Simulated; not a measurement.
# K2OsCl6, revPBE: a self-consistent calculation at fixed positions

Program: an electronic-structure code (development build), plane waves with its own PAW datasets. The cell is strained, with displaced atoms. It was generated, and needn't be a real material.

## Input

Lengths are in Å, energies in eV and positions fractional. Keys for the starting density, mixing and convergence are left out.

```yaml
crystal:
  lattice:
    - [-0.118803, 5.071211, 5.144309]
    - [4.78339, 0.058808, 4.966697]
    - [4.732778, 4.842988, 0.109419]
  atoms:
    - { symbol: K, position: [0.250103, 0.260758, 0.245366] }
    - { symbol: K, position: [0.752743, 0.732932, 0.755305] }
    - { symbol: Os, position: [0.989183, 0.007268, 0.9973] }
    - { symbol: Cl, position: [0.759275, 0.242997, 0.233947] }
    - { symbol: Cl, position: [0.250373, 0.741383, 0.244984] }
    - { symbol: Cl, position: [0.23871, 0.754428, 0.761818] }
    - { symbol: Cl, position: [0.750841, 0.250653, 0.747197] }
    - { symbol: Cl, position: [0.235459, 0.254867, 0.745495] }
    - { symbol: Cl, position: [0.761997, 0.771387, 0.244733] }
kpoints:
  mp_grid: { grid: [3, 3, 3], shift: [0.5, 0.5, 0.0] }
magnetization:
  spin_polarized: false
scf:
  occupations: { method: fermi_dirac }
  lower_state_search: "off"
hamiltonian:
  pseudopotentials: { kind: paw }
  xc: revpbe
basis:
  ecutwfc: 420
```

## Result

- Free energy: -20978.7601 eV per cell, -2330.9733 eV per atom (its zero depends on the PAW datasets)
- Energy extrapolated to zero smearing: -20978.6136 eV per cell
- Valence electrons: 76
- k-points at the start of the run: 14
- Spin: not polarised

Electrons near each atom are the smooth valence density's integral over a sphere (radii in Å: K 1.40, Os 1.40, Cl 1.28). The spheres may overlap, only waves up to 11 Å⁻¹ are summed, and the values aren't ionic charges.

| Atom | Electrons |
|---|---|
| K 1 | 7.80 |
| K 2 | 7.80 |
| Os 3 | 14.74 |
| Cl 4 | 6.29 |
| Cl 5 | 6.20 |
| Cl 6 | 6.25 |
| Cl 7 | 6.22 |
| Cl 8 | 6.21 |
| Cl 9 | 6.28 |

Long-wave Fourier components of the smooth valence density, as the integral over the cell of the density times exp(-iG·r), in electrons:

| h k l | d, Å | Re | Im |
|---|---|---|---|
| 1 0 0 | 5.873 | 15.3 | 0.84 |
| 1 1 1 | 5.684 | 16.7 | 0.46 |
| 0 1 0 | 5.604 | 12.6 | -0.67 |
| 0 0 1 | 5.524 | 14.7 | 0.26 |
| 1 1 0 | 4.994 | 9.90 | 1.34 |
| 1 0 1 | 4.919 | 9.55 | 1.64 |
| 0 1 1 | 4.815 | 9.66 | -0.85 |
| 2 1 1 | 3.610 | 13.4 | 1.37 |
| 1 -1 0 | 3.501 | 13.0 | 1.87 |
| 1 0 -1 | 3.488 | 13.2 | 0.47 |
| 1 2 1 | 3.445 | 13.1 | 1.58 |
| 0 1 -1 | 3.408 | 12.8 | 0.50 |
| 1 1 2 | 3.384 | 12.9 | -0.38 |
| 2 1 0 | 3.067 | 9.19 | 0.97 |

This state isn't known to be the ground state.
